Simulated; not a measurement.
# Fe2F6, PBE: a self-consistent calculation at fixed positions

Program: an electronic-structure code (development build), plane waves with its own PAW datasets. The cell is strained, with displaced atoms. It was generated, and needn't be a real material.

## Input

Lengths are in Å, energies in eV and positions fractional. Keys for the starting density, mixing and convergence are left out.

```yaml
crystal:
  lattice:
    - [2.549116, -4.627151, 0.019532]
    - [2.538041, -1.592274, -4.370242]
    - [5.48582, 0.02925, 0.034304]
  atoms:
    - { symbol: Fe, position: [0.954651, 0.066048, 0.990876] }
    - { symbol: Fe, position: [0.465349, 0.510657, 0.511793] }
    - { symbol: F, position: [0.34455, 0.744075, 0.759423] }
    - { symbol: F, position: [0.147187, 0.311335, 0.769456] }
    - { symbol: F, position: [0.7857, 0.1431, 0.694859] }
    - { symbol: F, position: [0.661615, 0.254629, 0.202367] }
    - { symbol: F, position: [0.82083, 0.685554, 0.258421] }
    - { symbol: F, position: [0.221886, 0.832381, 0.28515] }
kpoints:
  mp_grid: { grid: [4, 4, 4], shift: [0.5, 0.5, 0.0] }
magnetization:
  spin_polarized: false
scf:
  occupations: { method: fermi_dirac }
  lower_state_search: "off"
hamiltonian:
  pseudopotentials: { kind: paw }
  xc: pbe
basis:
  ecutwfc: 420
```

## Result

- Free energy: -13806.6931 eV per cell, -1725.8366 eV per atom (its zero depends on the PAW datasets)
- Energy extrapolated to zero smearing: -13806.4843 eV per cell
- Valence electrons: 74
- k-points at the start of the run: 32
- Spin: not polarised

Electrons near each atom are the smooth valence density's integral over a sphere (radii in Å: Fe 1.40, F 0.96). The spheres may overlap, only waves up to 11 Å⁻¹ are summed, and the values aren't ionic charges.

| Atom | Electrons |
|---|---|
| Fe 1 | 17.21 |
| Fe 2 | 15.68 |
| F 3 | 6.63 |
| F 4 | 6.77 |
| F 5 | 6.62 |
| F 6 | 6.79 |
| F 7 | 6.62 |
| F 8 | 6.66 |

Long-wave Fourier components of the smooth valence density, as its integral over the cell times exp(-iG·r), in electrons:

| h k l | d, Å | Re | Im |
|---|---|---|---|
| 0 0 1 | 4.581 | -0.88 | 1.74 |
| 0 1 0 | 4.387 | 0.66 | -3.74 |
| 1 0 0 | 4.359 | 1.93 | 1.57 |
| 1 1 1 | 4.327 | 1.81 | -1.82 |
| 1 0 1 | 3.829 | 31.2 | 6.47 |
| 1 1 0 | 3.815 | 34.2 | -0.67 |
| 0 1 1 | 3.815 | 30.7 | -7.38 |
| 0 1 -1 | 2.768 | 10.7 | -7.10 |
| 1 0 -1 | 2.749 | 11.8 | 4.46 |
| 1 1 2 | 2.738 | 19.5 | -3.29 |
| 1 -1 0 | 2.668 | 8.56 | 11.2 |
| 1 2 1 | 2.649 | 5.12 | -5.45 |
| 2 1 1 | 2.641 | 6.10 | 3.67 |
| 1 0 2 | 2.363 | 5.61 | 5.44 |

This state isn't known to be the ground state.
